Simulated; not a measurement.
# TlC2La2Al2O6, a composed functional: a self-consistent calculation at fixed positions

Program: an electronic-structure code (development build), plane waves with its own PAW datasets. The cell is a stack of two films. It was generated, and needn't be a real material.

## Input

Lengths are in Å, energies in eV and positions fractional. Keys for the starting density, mixing and convergence are left out.

```yaml
crystal:
  lattice:
    - [4.963163, 0.054575, -0.041459]
    - [-2.522869, -4.321685, 0.025014]
    - [-0.074182, -0.008949, 8.525243]
  atoms:
    - { symbol: Tl, position: [0.782582, 0.172849, 0.153674] }
    - { symbol: C, position: [0.105187, 0.841487, 0.238845] }
    - { symbol: C, position: [0.452413, 0.509054, 0.080155] }
    - { symbol: La, position: [0.051024, 0.973568, 0.750098] }
    - { symbol: La, position: [0.385459, 0.642181, 0.441601] }
    - { symbol: Al, position: [0.724312, 0.313822, 0.593953] }
    - { symbol: Al, position: [0.378884, 0.643482, 0.910101] }
    - { symbol: O, position: [0.869473, 0.624992, 0.419587] }
    - { symbol: O, position: [0.368197, 0.131443, 0.45203] }
    - { symbol: O, position: [0.581867, 0.509834, 0.753925] }
    - { symbol: O, position: [0.556995, 2.2e-05, 0.776596] }
    - { symbol: O, position: [0.072362, 0.492461, 0.733436] }
    - { symbol: O, position: [0.850932, 0.106968, 0.440572] }
kpoints:
  mp_grid: { grid: [4, 4, 2], shift: [0.0, 0.5, 0.5] }
magnetization:
  spin_polarized: false
scf:
  occupations: { method: gaussian, width: 0.1729 }
  lower_state_search: "off"
hamiltonian:
  pseudopotentials: { kind: paw }
  xc:
    exchange: { pbe: { weight: 1.0, kappa: 1.04, mu: 0.2504 } }
    correlation: lyp
basis:
  ecutwfc: 420
```

## Result

- Free energy: -29071.8323 eV per cell, -2236.2948 eV per atom (its zero depends on the PAW datasets)
- Energy extrapolated to zero smearing: -29071.7831 eV per cell
- Valence electrons: 85
- k-points at the start of the run: 16
- Spin: not polarised

Electrons near each atom are the smooth valence density's integral over a sphere (radii in Å: Tl 1.40, C 1.06, La 1.40, Al 1.40, O 0.95). The spheres may overlap, only waves up to 11 Å⁻¹ are summed, and the values aren't ionic charges.

| Atom | Electrons |
|---|---|
| Tl 1 | 11.16 |
| C 2 | 3.07 |
| C 3 | 3.52 |
| La 4 | 8.30 |
| La 5 | 8.31 |
| Al 6 | 3.29 |
| Al 7 | 3.31 |
| O 8 | 5.63 |
| O 9 | 5.64 |
| O 10 | 5.77 |
| O 11 | 5.76 |
| O 12 | 5.80 |
| O 13 | 5.68 |

Long-wave Fourier components of the smooth valence density, as its integral over the cell times exp(-iG·r), in electrons:

| h k l | d, Å | Re | Im |
|---|---|---|---|
| 0 0 1 | 8.524 | -14.1 | 4.13 |
| 1 -1 0 | 4.335 | -4.61 | 5.00 |
| 0 1 0 | 4.294 | 2.40 | -3.13 |
| 0 0 2 | 4.262 | -9.71 | 4.47 |
| 1 0 0 | 4.258 | -0.55 | 6.84 |
| 1 -1 -1 | 3.889 | -3.78 | 0.14 |
| 1 -1 1 | 3.840 | 1.55 | 8.42 |
| 0 1 1 | 3.837 | -3.52 | -6.29 |
| 0 1 -1 | 3.832 | 3.91 | -0.42 |
| 1 0 -1 | 3.831 | -6.97 | 5.37 |
| 1 0 1 | 3.789 | 3.22 | 0.99 |
| 1 -1 -2 | 3.063 | -0.98 | -1.35 |
| 1 0 -2 | 3.033 | -8.31 | -0.33 |
| 0 1 2 | 3.028 | -8.67 | -0.59 |

This state isn't known to be the ground state.
